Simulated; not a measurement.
# Cu4GeSi2S7N, PBEsol: a self-consistent calculation at fixed positions

Program: an electronic-structure code (development build), plane waves with its own PAW datasets. The cell is a crystal's, with a point defect. It was generated, and needn't be a real material.

## Input

Lengths are in Å, energies in eV and positions fractional. Keys for the starting density, mixing and convergence are left out.

```yaml
crystal:
  lattice:
    - [0.028089, 5.498994, 0.105299]
    - [5.841358, -2.718962, -0.124524]
    - [1.355423, -0.153408, -8.194604]
  atoms:
    - { symbol: Cu, position: [0.72532, 0.43314, 0.867934] }
    - { symbol: Cu, position: [0.282107, 0.568366, 0.132514] }
    - { symbol: Ge, position: [0.012728, 0.027772, 0.978909] }
    - { symbol: Cu, position: [0.144523, 0.239309, 0.565182] }
    - { symbol: Cu, position: [0.887731, 0.721152, 0.465] }
    - { symbol: Si, position: [0.41862, 0.849592, 0.713436] }
    - { symbol: Si, position: [0.597006, 0.1319, 0.303914] }
    - { symbol: S, position: [0.087482, 0.572528, 0.65062] }
    - { symbol: S, position: [0.470497, 0.420051, 0.348961] }
    - { symbol: S, position: [0.326261, 0.114311, 0.770092] }
    - { symbol: S, position: [0.189602, 0.868733, 0.232223] }
    - { symbol: S, position: [0.608468, 0.725133, 0.914663] }
    - { symbol: S, position: [0.895693, 0.306771, 0.070699] }
    - { symbol: S, position: [0.738901, 0.971351, 0.514469] }
    - { symbol: "N", position: [0.212255, 0.392845, 0.915548] }
kpoints:
  mp_grid: { grid: [4, 3, 3], shift: [0.5, 0.0, 0.5] }
magnetization:
  spin_polarized: false
scf:
  occupations: { method: gaussian, width: 0.226 }
  lower_state_search: "off"
hamiltonian:
  pseudopotentials: { kind: paw }
  xc: pbesol
basis:
  ecutwfc: 420
```

## Result

- Free energy: -38424.1977 eV per cell, -2561.6132 eV per atom (its zero depends on the PAW datasets)
- Energy extrapolated to zero smearing: -38424.1300 eV per cell
- Valence electrons: 145
- k-points at the start of the run: 18
- Spin: not polarised

Electrons near each atom are the smooth valence density's integral over a sphere (radii in Å: Cu 1.40, Ge 1.40, Si 1.40, S 1.32, N 1.02). The spheres may overlap, only waves up to 11 Å⁻¹ are summed, and the values aren't ionic charges.

| Atom | Electrons |
|---|---|
| Cu 1 | 18.71 |
| Cu 2 | 18.77 |
| Ge 3 | 13.08 |
| Cu 4 | 18.78 |
| Cu 5 | 18.77 |
| Si 6 | 4.08 |
| Si 7 | 3.48 |
| S 8 | 5.56 |
| S 9 | 5.34 |
| S 10 | 5.64 |
| S 11 | 5.32 |
| S 12 | 5.49 |
| S 13 | 5.68 |
| S 14 | 5.63 |
| N 15 | 4.62 |

Long-wave Fourier components of the smooth valence density, as its integral over the cell times exp(-iG·r), in electrons:

| h k l | d, Å | Re | Im |
|---|---|---|---|
| 0 0 1 | 8.173 | 4.39 | 8.33 |
| 0 1 0 | 5.765 | -21.3 | -3.65 |
| 0 1 1 | 5.157 | 5.39 | -3.93 |
| 1 0 0 | 4.994 | 25.0 | -8.60 |
| 1 -1 0 | 4.929 | 22.4 | 0.78 |
| 1 -1 -1 | 4.442 | -25.0 | 4.76 |
| 0 1 -1 | 4.364 | -29.2 | -7.10 |
| 1 0 1 | 4.340 | -23.8 | 1.81 |
| 1 0 -1 | 4.186 | -0.01 | -5.03 |
| 0 0 2 | 4.086 | 30.4 | 1.59 |
| 1 -1 1 | 4.029 | -1.47 | 14.3 |
| 0 1 2 | 3.650 | 4.71 | -1.62 |
| 1 -1 -2 | 3.331 | -10.8 | -0.49 |
| 1 0 2 | 3.228 | -11.0 | 1.67 |

This state isn't known to be the ground state.
